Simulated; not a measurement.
# NaCd4As3, PBE: a self-consistent calculation at fixed positions

Program: an electronic-structure code (development build), plane waves with its own PAW datasets. The cell is disordered. It was generated, and needn't be a real material.

## Input

Lengths are in Å, energies in eV and positions fractional. Keys for the starting density, mixing and convergence are left out.

```yaml
crystal:
  lattice:
    - [5.951582, 0.006952, 0.800406]
    - [0.628952, 5.444036, -1.596639]
    - [-0.100672, 0.244534, 5.96783]
  atoms:
    - { symbol: Na, position: [0.673741, 0.143451, 0.794477] }
    - { symbol: Cd, position: [0.149689, 0.314343, 0.896727] }
    - { symbol: Cd, position: [0.460622, 0.64573, 0.729174] }
    - { symbol: Cd, position: [0.019755, 0.862279, 0.032378] }
    - { symbol: Cd, position: [0.71956, 0.55061, 0.246716] }
    - { symbol: As, position: [0.435965, 0.033322, 0.360034] }
    - { symbol: As, position: [0.014815, 0.262481, 0.441007] }
    - { symbol: As, position: [0.237698, 0.619227, 0.326563] }
kpoints:
  mp_grid: { grid: [3, 3, 3], shift: [0.0, 0.0, 0.0] }
magnetization:
  spin_polarized: false
scf:
  occupations: { method: fermi_dirac }
  lower_state_search: "off"
hamiltonian:
  pseudopotentials: { kind: paw }
  xc: pbe
basis:
  ecutwfc: 420
```

## Result

- Free energy: -49071.3274 eV per cell, -6133.9159 eV per atom (its zero depends on the PAW datasets)
- Energy extrapolated to zero smearing: -49071.2590 eV per cell
- Valence electrons: 134
- k-points at the start of the run: 14
- Spin: not polarised

Electrons near each atom are the smooth valence density's integral over a sphere (radii in Å: Na 1.40, Cd 1.40, As 1.40). The spheres may overlap, only waves up to 11 Å⁻¹ are summed, and the values aren't ionic charges.

| Atom | Electrons |
|---|---|
| Na 1 | 8.30 |
| Cd 2 | 18.70 |
| Cd 3 | 18.67 |
| Cd 4 | 18.69 |
| Cd 5 | 18.69 |
| As 6 | 13.77 |
| As 7 | 13.86 |
| As 8 | 13.89 |

Long-wave Fourier components of the smooth valence density, as its integral over the cell times exp(-iG·r), in electrons:

| h k l | d, Å | Re | Im |
|---|---|---|---|
| 1 0 0 | 5.931 | 5.82 | -16.1 |
| 0 0 1 | 5.740 | 4.81 | -12.0 |
| 0 1 0 | 5.507 | -15.7 | 3.46 |
| 0 1 -1 | 4.598 | -5.66 | 3.04 |
| 1 0 1 | 4.444 | 26.4 | -10.1 |
| 1 1 0 | 4.266 | 3.50 | -16.7 |
| 1 0 -1 | 3.865 | 13.1 | 9.39 |
| 1 -1 0 | 3.840 | 5.17 | 15.1 |
| 1 -1 1 | 3.676 | -11.4 | -4.40 |
| 1 1 -1 | 3.593 | 9.54 | 9.16 |
| 0 1 1 | 3.550 | 14.2 | 8.54 |
| 1 1 1 | 3.276 | -1.71 | 24.5 |
| 2 0 0 | 2.966 | 11.4 | -16.2 |
| 0 0 2 | 2.870 | -15.9 | 30.8 |

This state isn't known to be the ground state.
